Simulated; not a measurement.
# UO2, PBE +U with spin-orbit coupling: a self-consistent calculation at fixed positions

Program: an electronic-structure code (development build), plane waves with its own PAW datasets. The cell is a known structure type with other elements put in, at an estimated volume. It was generated, and needn't be a real material.

## Input

Lengths are in Å, energies in eV and positions fractional. Keys for the starting density, mixing and convergence are left out.

```yaml
crystal:
  lattice:
    - [0.0, 2.7778821, 2.7778821]
    - [2.7778821, 0.0, 2.7778821]
    - [2.7778821, 2.7778821, 0.0]
  atoms:
    - { symbol: U, position: [0.0, 0.0, 0.0] }
    - { symbol: O, position: [0.25, 0.25, 0.25] }
    - { symbol: O, position: [0.75, 0.75, 0.75] }
kpoints:
  mp_grid: { grid: [6, 6, 6], shift: [0.0, 0.0, 0.0] }
magnetization:
  noncollinear: true
  spin_orbit: true
scf:
  occupations: { method: fermi_dirac, width: 0.0241 }
hamiltonian:
  pseudopotentials: { kind: paw_fr }
  xc: pbe
  hubbard:
    projectors: all-electron-ortho-atomic
    sites: [{ species: U, l: f, u_eff: 4.18 }]
basis:
  ecutwfc: 420
```

## Result

- Free energy: -15312.9946 eV per cell, -5104.3315 eV per atom (its zero depends on the PAW datasets)
- Energy extrapolated to zero smearing: -15312.9946 eV per cell
- Valence electrons: 26
- k-points at the start of the run: 112 (the crystal's symmetry wasn't imposed)
- Spin: spinor wavefunctions, with every site's spin moment under 0.01 μB

Electrons near each atom are the smooth valence density's integral over a sphere (radii in Å: U 1.40, O 0.95). The spheres may overlap, only waves up to 11 Å⁻¹ are summed, and the values aren't ionic charges.

| Atom | Electrons |
|---|---|
| U 1 | 10.76 |
| O 2 | 5.73 |
| O 3 | 5.73 |

Eigenvalues of the Hubbard occupation matrices (spin and orbital together):

- U 1 5f: 0.03 0.03 0.03 0.03 0.04 0.04 0.04 0.04 0.05 0.05 0.12 0.12 0.99 0.99

Long-wave Fourier components of the smooth valence density, as the integral over the cell of the density times exp(-iG·r), in electrons:

| h k l | d, Å | Re | Im |
|---|---|---|---|
| 1 1 1 | 3.208 | 6.08 | 0.00 |
| 0 0 1 | 3.208 | 6.10 | 0.00 |
| 0 1 0 | 3.208 | 6.08 | 0.00 |
| 1 0 0 | 3.208 | 6.08 | 0.00 |
| 0 1 1 | 2.778 | -3.86 | 0.00 |
| 1 0 1 | 2.778 | -3.86 | 0.00 |
| 1 1 0 | 2.778 | -3.86 | 0.00 |
| 1 1 2 | 1.964 | 7.86 | 0.00 |
| 1 2 1 | 1.964 | 7.89 | 0.00 |
| 1 -1 0 | 1.964 | 7.89 | 0.00 |
| 2 1 1 | 1.964 | 7.89 | 0.00 |
| 0 1 -1 | 1.964 | 7.86 | 0.00 |
| 1 0 -1 | 1.964 | 7.86 | 0.00 |
| 1 -1 1 | 1.675 | 0.88 | 0.00 |

A later search on this cell and these settings reached a state 224 meV per atom lower, so the state above isn't the ground state. An open f shell has many self-consistent states, and a run often ends in a higher one.
